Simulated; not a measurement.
# Ni3Mn, a composed functional: a self-consistent calculation at fixed positions

Program: an electronic-structure code (development build), plane waves with its own PAW datasets. The cell is a crystal's, with a point defect. It was generated, and needn't be a real material.

## Input

Lengths are in Å, energies in eV and positions fractional. Keys for the starting density, mixing and convergence are left out.

```yaml
crystal:
  lattice:
    - [3.545983, -0.001113, -0.006362]
    - [-0.001113, 3.436844, -0.146677]
    - [-0.006362, -0.146677, 3.758793]
  atoms:
    - { symbol: Ni, position: [0.990121, 0.504475, 0.482791] }
    - { symbol: Mn, position: [0.50072, 0.059951, 0.49684] }
    - { symbol: Ni, position: [0.516471, 0.557179, 0.000533] }
    - { symbol: Ni, position: [0.958588, 0.006515, 0.960948] }
kpoints:
  mp_grid: { grid: [5, 5, 5], shift: [0.5, 0.0, 0.0] }
magnetization:
  spin_polarized: false
scf:
  occupations: { method: fermi_dirac }
  lower_state_search: "off"
hamiltonian:
  pseudopotentials: { kind: paw }
  xc:
    exchange: { pbe: { weight: 1.0, kappa: 0.652, mu: 0.2231 } }
    correlation: pbesol
basis:
  ecutwfc: 420
```

## Result

- Free energy: -21433.1931 eV per cell, -5358.2983 eV per atom (its zero depends on the PAW datasets)
- Energy extrapolated to zero smearing: -21433.0294 eV per cell
- Valence electrons: 69
- k-points at the start of the run: 63
- Spin: not polarised

Electrons near each atom are the smooth valence density's integral over a sphere (radii in Å: Ni 1.38, Mn 1.40). The spheres may overlap, only waves up to 11 Å⁻¹ are summed, and the values aren't ionic charges.

| Atom | Electrons |
|---|---|
| Ni 1 | 17.99 |
| Mn 2 | 14.79 |
| Ni 3 | 17.98 |
| Ni 4 | 17.99 |

Long-wave Fourier components of the smooth valence density, as its integral over the cell times exp(-iG·r), in electrons:

| h k l | d, Å | Re | Im |
|---|---|---|---|
| 0 0 1 | 3.749 | 2.86 | 1.74 |
| 1 0 0 | 3.546 | 2.77 | 6.25 |
| 0 1 0 | 3.429 | -3.09 | 0.76 |
| 0 1 -1 | 2.640 | 4.08 | 2.81 |
| 1 0 -1 | 2.581 | -3.10 | 1.79 |
| 1 0 1 | 2.572 | -4.49 | 5.43 |
| 1 -1 0 | 2.466 | 2.87 | 2.33 |
| 1 1 0 | 2.464 | 2.23 | 0.17 |
| 0 1 1 | 2.433 | 4.22 | 10.9 |
| 1 1 -1 | 2.119 | 38.9 | -9.02 |
| 1 -1 1 | 2.115 | 37.9 | 13.6 |
| 1 -1 -1 | 2.009 | 38.1 | 5.66 |
| 1 1 1 | 2.004 | 36.0 | -1.16 |
| 0 0 2 | 1.875 | 35.2 | 6.98 |

This state isn't known to be the ground state.
